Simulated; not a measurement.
# I2La2Br2, HSE06: a self-consistent calculation at fixed positions

Program: an electronic-structure code (development build), plane waves with its own PAW datasets. The cell is a known structure type with other elements put in, at an estimated volume. It was generated, and needn't be a real material.

## Input

Lengths are in Å, energies in eV and positions fractional. Keys for the starting density, mixing and convergence are left out.

```yaml
crystal:
  lattice:
    - [4.684522, 0.0, 0.0]
    - [0.0, 4.684522, 0.0]
    - [0.0, 0.0, 9.442685]
  atoms:
    - { symbol: I, position: [0.0, 0.0, 0.0] }
    - { symbol: I, position: [0.5, 0.5, 0.0] }
    - { symbol: La, position: [0.0, 0.5, 0.144] }
    - { symbol: La, position: [0.5, 0.0, 0.856] }
    - { symbol: Br, position: [0.0, 0.5, 0.65] }
    - { symbol: Br, position: [0.5, 0.0, 0.35] }
kpoints:
  mp_grid: { grid: [3, 3, 1], shift: [0, 0, 0] }
magnetization:
  spin_polarized: false
scf:
  occupations: { method: fermi_dirac, width: 0.0403 }
hamiltonian:
  pseudopotentials: { kind: paw }
  xc: hse06
basis:
  ecutwfc: 420
```

## Result

The hybrid ran on the mesh above. Its free energy and density were then corrected to a 4×4×2 mesh, by adding the change that a PBE run showed between the two meshes.

- Free energy: -33114.4859 eV per cell, -5519.0810 eV per atom (its zero depends on the PAW datasets)
- Valence electrons: 70
- k-points at the start of the run: 3
- Spin: not polarised

Electrons near each atom are the smooth valence density's integral over a sphere (radii in Å: I 1.40, La 1.40, Br 1.40). The spheres may overlap, only waves up to 11 Å⁻¹ are summed, and the values aren't ionic charges.

| Atom | Electrons |
|---|---|
| I 1 | 15.65 |
| I 2 | 15.65 |
| La 3 | 8.59 |
| La 4 | 8.59 |
| Br 5 | 6.01 |
| Br 6 | 6.01 |

Long-wave Fourier components of the smooth valence density, as its integral over the cell times exp(-iG·r), in electrons:

| h k l | d, Å | Re | Im |
|---|---|---|---|
| 0 0 1 | 9.443 | 36.2 | 0.00 |
| 0 0 2 | 4.721 | 20.9 | 0.00 |
| 0 1 1 | 4.197 | 0.00 | 2.23 |
| 0 1 -1 | 4.197 | 0.00 | -2.23 |
| 1 0 1 | 4.197 | 0.00 | -2.23 |
| 1 0 -1 | 4.197 | 0.00 | 2.23 |
| 0 1 2 | 3.325 | 0.00 | 15.8 |
| 0 1 -2 | 3.325 | 0.00 | -15.8 |
| 1 0 2 | 3.325 | 0.00 | -15.8 |
| 1 0 -2 | 3.325 | 0.00 | 15.8 |
| 1 1 0 | 3.312 | 5.76 | 0.00 |
| 1 -1 0 | 3.312 | 5.76 | 0.00 |
| 0 0 3 | 3.148 | 19.1 | 0.00 |
| 1 1 1 | 3.126 | 19.1 | 0.00 |

This state isn't known to be the ground state.
